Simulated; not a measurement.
# Cu2W2O8, PBE: a self-consistent calculation at fixed positions

Program: an electronic-structure code (development build), plane waves with its own PAW datasets. The cell is strained, with displaced atoms. It was generated, and needn't be a real material.

## Input

Lengths are in Å, energies in eV and positions fractional. Keys for the starting density, mixing and convergence are left out.

```yaml
crystal:
  lattice:
    - [4.895123, -0.088195, -0.003266]
    - [-0.870557, 5.919859, -0.026659]
    - [-0.227722, 0.097751, 4.98907]
  atoms:
    - { symbol: Cu, position: [0.509454, 0.656941, 0.262993] }
    - { symbol: Cu, position: [0.498792, 0.339052, 0.753998] }
    - { symbol: W, position: [0.986443, 0.163409, 0.253236] }
    - { symbol: W, position: [0.018002, 0.820079, 0.746023] }
    - { symbol: O, position: [0.269287, 0.385024, 0.400805] }
    - { symbol: O, position: [0.738539, 0.63151, 0.602454] }
    - { symbol: O, position: [0.214439, 0.9058, 0.43781] }
    - { symbol: O, position: [0.790529, 0.108491, 0.546845] }
    - { symbol: O, position: [0.750075, 0.355854, 0.085054] }
    - { symbol: O, position: [0.240159, 0.651922, 0.920651] }
    - { symbol: O, position: [0.773494, 0.869122, 0.066337] }
    - { symbol: O, position: [0.220095, 0.121656, 0.922992] }
kpoints:
  mp_grid: { grid: [4, 3, 4], shift: [0.5, 0.0, 0.0] }
magnetization:
  spin_polarized: false
scf:
  occupations: { method: fermi_dirac }
  lower_state_search: "off"
hamiltonian:
  pseudopotentials: { kind: paw }
  xc: pbe
basis:
  ecutwfc: 420
```

## Result

- Free energy: -38557.7838 eV per cell, -3213.1487 eV per atom (its zero depends on the PAW datasets)
- Energy extrapolated to zero smearing: -38557.6920 eV per cell
- Valence electrons: 114
- k-points at the start of the run: 24
- Spin: not polarised

Electrons near each atom are the smooth valence density's integral over a sphere (radii in Å: Cu 1.40, W 1.40, O 0.95). The spheres may overlap, only waves up to 11 Å⁻¹ are summed, and the values aren't ionic charges.

| Atom | Electrons |
|---|---|
| Cu 1 | 18.67 |
| Cu 2 | 18.58 |
| W 3 | 13.17 |
| W 4 | 13.52 |
| O 5 | 5.70 |
| O 6 | 5.82 |
| O 7 | 5.71 |
| O 8 | 5.74 |
| O 9 | 5.63 |
| O 10 | 5.71 |
| O 11 | 5.69 |
| O 12 | 5.69 |

Long-wave Fourier components of the smooth valence density, as its integral over the cell times exp(-iG·r), in electrons:

| h k l | d, Å | Re | Im |
|---|---|---|---|
| 0 1 0 | 5.903 | -5.98 | 0.69 |
| 0 0 1 | 4.989 | -1.13 | -0.21 |
| 1 0 0 | 4.826 | -9.36 | 0.60 |
| 1 -1 0 | 4.074 | 29.1 | -1.64 |
| 0 1 1 | 3.837 | 7.45 | -1.09 |
| 0 1 -1 | 3.784 | -8.27 | -0.50 |
| 1 0 -1 | 3.547 | -2.04 | -0.31 |
| 1 1 0 | 3.470 | 28.0 | -0.08 |
| 1 0 1 | 3.395 | 3.51 | 0.24 |
| 1 -1 -1 | 3.231 | -41.5 | -0.36 |
| 1 -1 1 | 3.086 | 35.0 | -3.13 |
| 0 2 0 | 2.951 | -19.5 | -1.21 |
| 1 1 -1 | 2.880 | 31.8 | 1.92 |
| 1 1 1 | 2.818 | -33.6 | 0.38 |

This state isn't known to be the ground state.
